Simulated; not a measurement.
# BOH3, r2SCAN: a self-consistent calculation at fixed positions

Program: an electronic-structure code (development build), plane waves with its own PAW datasets. The system is an isolated atom, molecule or cluster in a periodic box.

## Input

Lengths are in Å, energies in eV and positions fractional. Keys for the starting density, mixing and convergence are left out.

```yaml
crystal:
  lattice:
    - [8.845435, 0.0, 0.0]
    - [0.0, 9.771016, 0.0]
    - [0.0, 0.0, 10.762303]
  atoms:
    - { symbol: B, position: [0.43513137, 0.530150979, 0.484044313], spin: 2.0 }
    - { symbol: O, position: [0.463848267, 0.591308592, 0.590476364], spin: 0.0 }
    - { symbol: H, position: [0.431106852, 0.589218452, 0.382706264] }
    - { symbol: H, position: [0.439825468, 0.408691408, 0.482789675] }
    - { symbol: H, position: [0.568893148, 0.588928034, 0.617293736] }
kpoints:
  mp_grid: { grid: [1, 1, 1], shift: [0.0, 0.0, 0.0] }
magnetization:
  spin_polarized: true
scf:
  occupations: { method: fermi_dirac }
  lower_state_search: "off"
hamiltonian:
  pseudopotentials: { kind: paw }
  xc: r2scan
basis:
  ecutwfc: 500
total_charge: -1
```

## Result

- Free energy: -774.0073 eV per cell, -154.8015 eV per atom (its zero depends on the PAW datasets)
- Valence electrons: 13
- Spin: collinear
- Total spin moment of the cell: about 0.9 μB

Electrons near each atom are the smooth valence density's integral over a sphere (radii in Å: B 1.15, O 0.95, H 0.66). The spheres may overlap, only waves up to 11 Å⁻¹ are summed, and the values aren't ionic charges. The spin moments are the program's own, from other spheres that don't overlap.

| Atom | Electrons | Spin moment, μB |
|---|---|---|
| B 1 | 4.11 | 0.02 |
| O 2 | 6.07 | 0.00 |
| H 3 | 0.78 | 0.00 |
| H 4 | 0.82 | 0.00 |
| H 5 | 1.01 | 0.01 |

Long-wave Fourier components of the smooth valence density, as its integral over the cell times exp(-iG·r), in electrons:

| h k l | d, Å | Re | Im |
|---|---|---|---|
| 0 0 1 | 10.762 | -10.2 | 2.86 |
| 0 1 0 | 9.771 | -10.1 | 4.24 |
| 1 0 0 | 8.845 | -10.8 | -2.87 |
| 0 1 1 | 7.234 | 6.86 | -5.50 |
| 0 1 -1 | 7.234 | 10.2 | -1.12 |
| 1 0 1 | 6.834 | 9.19 | 0.00 |
| 1 0 -1 | 6.834 | 9.08 | 5.15 |
| 1 1 0 | 6.558 | 9.78 | -1.35 |
| 1 -1 0 | 6.558 | 8.27 | 6.31 |
| 1 1 1 | 5.600 | -6.73 | 3.07 |
| 1 1 -1 | 5.600 | -9.72 | -1.34 |
| 1 -1 1 | 5.600 | -8.63 | -3.26 |
| 1 -1 -1 | 5.600 | -5.39 | -7.13 |
| 0 0 2 | 5.381 | 5.55 | -4.17 |

This state isn't known to be the ground state.
